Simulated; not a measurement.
# Na4Cl8Ag2, revPBE: a self-consistent calculation at fixed positions

Program: an electronic-structure code (development build), plane waves with its own PAW datasets. The cell is a known structure type with other elements put in, at an estimated volume, with no exact symmetry. It was generated, and needn't be a real material.

## Input

Lengths are in Å, energies in eV and positions fractional. Keys for the starting density, mixing and convergence are left out.

```yaml
crystal:
  lattice:
    - [4.11882813, 0.01645626, 0.03973659]
    - [0.04840296, 11.51819577, 0.04867304]
    - [-0.24282002, 0.02795788, 7.06477365]
  atoms:
    - { symbol: Na, position: [0.517554, 0.171118, 0.39697] }
    - { symbol: Na, position: [0.475134, 0.681538, 0.121487] }
    - { symbol: Na, position: [0.496789, 0.826528, 0.602977] }
    - { symbol: Na, position: [0.533273, 0.30826, 0.897837] }
    - { symbol: Cl, position: [0.023737, 0.18856, 0.125241] }
    - { symbol: Cl, position: [0.961297, 0.686646, 0.382921] }
    - { symbol: Cl, position: [0.971469, 0.799604, 0.869091] }
    - { symbol: Cl, position: [0.969433, 0.312637, 0.597691] }
    - { symbol: Ag, position: [0.018659, 0.998851, 0.986512] }
    - { symbol: Ag, position: [0.012297, 0.503261, 0.493976] }
    - { symbol: Cl, position: [0.471698, 0.952442, 0.252842] }
    - { symbol: Cl, position: [0.589414, 0.433978, 0.250737] }
    - { symbol: Cl, position: [0.548403, 0.050966, 0.768083] }
    - { symbol: Cl, position: [0.452671, 0.538636, 0.74435] }
kpoints:
  mp_grid: { grid: [5, 2, 3], shift: [0.0, 0.0, 0.5] }
magnetization:
  spin_polarized: false
scf:
  occupations: { method: fermi_dirac, width: 0.0235 }
  lower_state_search: "off"
hamiltonian:
  pseudopotentials: { kind: paw }
  xc: revpbe
basis:
  ecutwfc: 420
```

## Result

- Free energy: -29819.2551 eV per cell, -2129.9468 eV per atom (its zero depends on the PAW datasets)
- Energy extrapolated to zero smearing: -29819.2379 eV per cell
- Valence electrons: 130
- k-points at the start of the run: 16
- Spin: not polarised

Electrons near each atom are the smooth valence density's integral over a sphere (radii in Å: Na 1.40, Cl 1.28, Ag 1.40). The spheres may overlap, only waves up to 11 Å⁻¹ are summed, and the values aren't ionic charges.

| Atom | Electrons |
|---|---|
| Na 1 | 8.21 |
| Na 2 | 8.18 |
| Na 3 | 8.20 |
| Na 4 | 8.18 |
| Cl 5 | 6.26 |
| Cl 6 | 6.32 |
| Cl 7 | 6.25 |
| Cl 8 | 6.28 |
| Ag 9 | 17.97 |
| Ag 10 | 18.12 |
| Cl 11 | 6.21 |
| Cl 12 | 6.19 |
| Cl 13 | 6.23 |
| Cl 14 | 6.19 |

Long-wave Fourier components of the smooth valence density, as its integral over the cell times exp(-iG·r), in electrons:

| h k l | d, Å | Re | Im |
|---|---|---|---|
| 0 1 0 | 11.518 | 0.98 | -0.73 |
| 0 0 1 | 7.067 | -1.33 | -0.45 |
| 0 1 1 | 6.045 | 29.7 | 1.24 |
| 0 1 -1 | 6.001 | 30.6 | -3.02 |
| 0 2 0 | 5.759 | 14.9 | -0.57 |
| 0 2 1 | 4.482 | -12.5 | 1.20 |
| 0 2 -1 | 4.446 | 10.7 | -1.65 |
| 1 0 0 | 4.118 | 1.39 | 2.21 |
| 1 1 0 | 3.888 | 1.33 | -0.48 |
| 1 -1 0 | 3.867 | -6.02 | -2.59 |
| 0 3 0 | 3.839 | 0.27 | -0.12 |
| 1 0 -1 | 3.597 | 0.02 | -2.59 |
| 0 0 2 | 3.533 | 18.0 | 4.23 |
| 1 0 1 | 3.520 | -0.49 | -1.11 |

This state isn't known to be the ground state.
